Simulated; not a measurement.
# Fe8Bi4, LDA with spin-orbit coupling: a self-consistent calculation at fixed positions

Program: an electronic-structure code (development build), plane waves with its own PAW datasets. The cell is a known structure type with other elements put in, at an estimated volume. It was generated, and needn't be a real material.

## Input

Lengths are in Å, energies in eV and positions fractional. Keys for the starting density, mixing and convergence are left out.

```yaml
crystal:
  lattice:
    - [6.020241, 0.0, 0.0]
    - [0.0, 6.517419, 0.0]
    - [-0.914305, 0.0, 6.1471]
  atoms:
    - { symbol: Fe, position: [0.401, 0.109, 0.216] }
    - { symbol: Fe, position: [0.599, 0.609, 0.284] }
    - { symbol: Fe, position: [0.599, 0.891, 0.784] }
    - { symbol: Fe, position: [0.401, 0.391, 0.716] }
    - { symbol: Bi, position: [0.214, 0.447, 0.305] }
    - { symbol: Bi, position: [0.786, 0.947, 0.195] }
    - { symbol: Bi, position: [0.786, 0.553, 0.695] }
    - { symbol: Bi, position: [0.214, 0.053, 0.805] }
    - { symbol: Fe, position: [0.923, 0.27, 0.005] }
    - { symbol: Fe, position: [0.077, 0.77, 0.495] }
    - { symbol: Fe, position: [0.077, 0.73, 0.995] }
    - { symbol: Fe, position: [0.923, 0.23, 0.505] }
kpoints:
  mp_grid: { grid: [3, 3, 3], shift: [0.0, 0.5, 0.5] }
magnetization:
  noncollinear: true
  spin_orbit: true
scf:
  occupations: { method: fermi_dirac }
hamiltonian:
  pseudopotentials: { kind: paw_fr }
  xc: lda
basis:
  ecutwfc: 420
```

## Result

- Free energy: -83845.5642 eV per cell, -6987.1304 eV per atom (its zero depends on the PAW datasets)
- Energy extrapolated to zero smearing: -83844.8709 eV per cell
- Valence electrons: 188
- k-points at the start of the run: 10
- Spin: spinor wavefunctions, with every site's spin moment under 0.01 μB

Electrons near each atom are the smooth valence density's integral over a sphere (radii in Å: Fe 1.40, Bi 1.40). The spheres may overlap, only waves up to 11 Å⁻¹ are summed, and the values aren't ionic charges.

| Atom | Electrons |
|---|---|
| Fe 1 | 15.35 |
| Fe 2 | 15.35 |
| Fe 3 | 15.35 |
| Fe 4 | 15.35 |
| Bi 5 | 13.19 |
| Bi 6 | 13.19 |
| Bi 7 | 13.19 |
| Bi 8 | 13.19 |
| Fe 9 | 15.46 |
| Fe 10 | 15.46 |
| Fe 11 | 15.46 |
| Fe 12 | 15.46 |

Long-wave Fourier components of the smooth valence density, as its integral over the cell times exp(-iG·r), in electrons:

| h k l | d, Å | Re | Im |
|---|---|---|---|
| 1 0 0 | 5.955 | 15.4 | 0.00 |
| 0 1 1 | 4.472 | 16.1 | 0.00 |
| 0 1 -1 | 4.472 | 16.1 | 0.00 |
| 1 1 0 | 4.396 | -8.74 | 0.00 |
| 1 -1 0 | 4.396 | 8.74 | 0.00 |
| 1 1 -1 | 3.775 | -20.9 | 0.00 |
| 1 -1 -1 | 3.775 | -20.9 | 0.00 |
| 0 2 0 | 3.259 | -9.90 | 0.00 |
| 0 0 2 | 3.074 | -20.9 | 0.00 |
| 2 0 0 | 2.977 | 12.4 | 0.00 |
| 1 0 -2 | 2.911 | 58.3 | 0.00 |
| 0 2 1 | 2.879 | -24.8 | 0.00 |
| 0 2 -1 | 2.879 | 24.8 | 0.00 |
| 1 2 0 | 2.859 | -40.0 | 0.00 |

A later search on this cell and these settings reached a lower state, so the state above isn't the ground state.
